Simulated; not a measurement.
# SiCs2F6, PBEsol: a self-consistent calculation at fixed positions

Program: an electronic-structure code (development build), plane waves with its own PAW datasets. The cell matches entry 1010285 of the Crystallography Open Database, at 1.032 times its volume per atom.

## Input

Lengths are in Å, energies in eV and positions fractional. Keys for the starting density, mixing and convergence are left out.

```yaml
crystal:
  lattice:
    - [0.0, 4.491425, 4.491425]
    - [4.491425, 0.0, 4.491425]
    - [4.491425, 4.491425, 0.0]
  atoms:
    - { symbol: Si, position: [0.0, 0.0, 0.0] }
    - { symbol: Cs, position: [0.25, 0.25, 0.25] }
    - { symbol: Cs, position: [0.75, 0.75, 0.75] }
    - { symbol: F, position: [0.79, 0.21, 0.21] }
    - { symbol: F, position: [0.21, 0.79, 0.21] }
    - { symbol: F, position: [0.21, 0.79, 0.79] }
    - { symbol: F, position: [0.79, 0.21, 0.79] }
    - { symbol: F, position: [0.21, 0.21, 0.79] }
    - { symbol: F, position: [0.79, 0.79, 0.21] }
kpoints:
  mp_grid: { grid: [4, 4, 4], shift: [0.0, 0.0, 0.0] }
magnetization:
  spin_polarized: false
scf:
  occupations: { method: fermi_dirac }
  lower_state_search: "off"
hamiltonian:
  pseudopotentials: { kind: paw }
  xc: pbesol
basis:
  ecutwfc: 420
```

## Result

- Free energy: -16606.0155 eV per cell, -1845.1128 eV per atom (its zero depends on the PAW datasets)
- Energy extrapolated to zero smearing: -16606.0155 eV per cell
- Valence electrons: 64
- k-points at the start of the run: 8
- Spin: not polarised

Electrons near each atom are the smooth valence density's integral over a sphere (radii in Å: Si 1.40, Cs 1.40, F 0.96). The spheres may overlap, only waves up to 11 Å⁻¹ are summed, and the values aren't ionic charges.

| Atom | Electrons |
|---|---|
| Si 1 | 4.49 |
| Cs 2 | 6.69 |
| Cs 3 | 6.69 |
| F 4 | 6.67 |
| F 5 | 6.67 |
| F 6 | 6.67 |
| F 7 | 6.67 |
| F 8 | 6.67 |
| F 9 | 6.67 |

Long-wave Fourier components of the smooth valence density, as its integral over the cell times exp(-iG·r), in electrons:

| h k l | d, Å | Re | Im |
|---|---|---|---|
| 0 0 1 | 5.186 | 11.9 | 0.00 |
| 0 1 0 | 5.186 | 11.9 | 0.00 |
| 1 0 0 | 5.186 | 11.9 | 0.00 |
| 1 1 1 | 5.186 | 11.9 | 0.00 |
| 0 1 1 | 4.491 | 5.52 | 0.00 |
| 1 0 1 | 4.491 | 5.52 | 0.00 |
| 1 1 0 | 4.491 | 5.52 | 0.00 |
| 0 1 -1 | 3.176 | -0.86 | 0.00 |
| 1 0 -1 | 3.176 | -0.86 | 0.00 |
| 1 1 2 | 3.176 | -0.86 | 0.00 |
| 1 2 1 | 3.176 | -0.86 | 0.00 |
| 1 -1 0 | 3.176 | -0.86 | 0.00 |
| 2 1 1 | 3.176 | -0.86 | 0.00 |
| 0 1 2 | 2.708 | -1.42 | 0.00 |

This state isn't known to be the ground state.
